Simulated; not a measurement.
# N2Ti2I2, a composed functional: a self-consistent calculation at fixed positions

Program: an electronic-structure code (development build), plane waves with its own PAW datasets. The cell is disordered. It was generated, and needn't be a real material.

## Input

Lengths are in Å, energies in eV and positions fractional. Keys for the starting density, mixing and convergence are left out.

```yaml
crystal:
  lattice:
    - [6.08483, -0.343366, -0.585043]
    - [-0.299386, 4.783242, 0.080098]
    - [-1.458261, 0.539924, 4.620649]
  atoms:
    - { symbol: "N", position: [0.533803, 0.498047, 0.107128] }
    - { symbol: "N", position: [0.725468, 0.719497, 0.478332] }
    - { symbol: Ti, position: [0.672928, 0.187009, 0.663833] }
    - { symbol: Ti, position: [0.954397, 0.662109, 0.064879] }
    - { symbol: I, position: [0.409927, 0.98106, 0.069658] }
    - { symbol: I, position: [0.081656, 0.121172, 0.471276] }
kpoints:
  mp_grid: { grid: [3, 4, 4], shift: [0.5, 0.0, 0.0] }
magnetization:
  spin_polarized: false
scf:
  occupations: { method: gaussian, width: 0.0109 }
  lower_state_search: "off"
hamiltonian:
  pseudopotentials: { kind: paw }
  xc:
    exchange: { pbe: { weight: 1.0, kappa: 1.014, mu: 0.2405 } }
    correlation: lda
basis:
  ecutwfc: 420
```

## Result

- Free energy: -21033.1671 eV per cell, -3505.5279 eV per atom (its zero depends on the PAW datasets)
- Energy extrapolated to zero smearing: -21033.1667 eV per cell
- Valence electrons: 68
- k-points at the start of the run: 26
- Spin: not polarised

Electrons near each atom are the smooth valence density's integral over a sphere (radii in Å: N 1.02, Ti 1.40, I 1.40). The spheres may overlap, only waves up to 11 Å⁻¹ are summed, and the values aren't ionic charges.

| Atom | Electrons |
|---|---|
| N 1 | 4.44 |
| N 2 | 4.49 |
| Ti 3 | 10.49 |
| Ti 4 | 10.48 |
| I 5 | 15.13 |
| I 6 | 15.18 |

Long-wave Fourier components of the smooth valence density, as its integral over the cell times exp(-iG·r), in electrons:

| h k l | d, Å | Re | Im |
|---|---|---|---|
| 1 0 0 | 5.614 | 0.29 | 2.59 |
| 0 1 0 | 4.731 | 16.5 | -4.20 |
| 0 0 1 | 4.455 | 1.81 | -6.78 |
| 1 0 -1 | 4.409 | -4.40 | -3.34 |
| 1 -1 0 | 3.747 | -1.87 | -12.1 |
| 1 -1 -1 | 3.519 | -14.2 | -8.03 |
| 1 1 0 | 3.501 | -6.17 | -8.57 |
| 0 1 1 | 3.432 | 2.95 | 15.6 |
| 0 1 -1 | 3.083 | -13.1 | 13.6 |
| 1 1 -1 | 2.995 | -3.68 | -1.37 |
| 1 0 1 | 2.978 | -17.3 | -5.65 |
| 2 0 -1 | 2.936 | 3.93 | 33.2 |
| 2 0 0 | 2.807 | 10.6 | -3.56 |
| 2 -1 -1 | 2.671 | -14.0 | 3.01 |

This state isn't known to be the ground state.
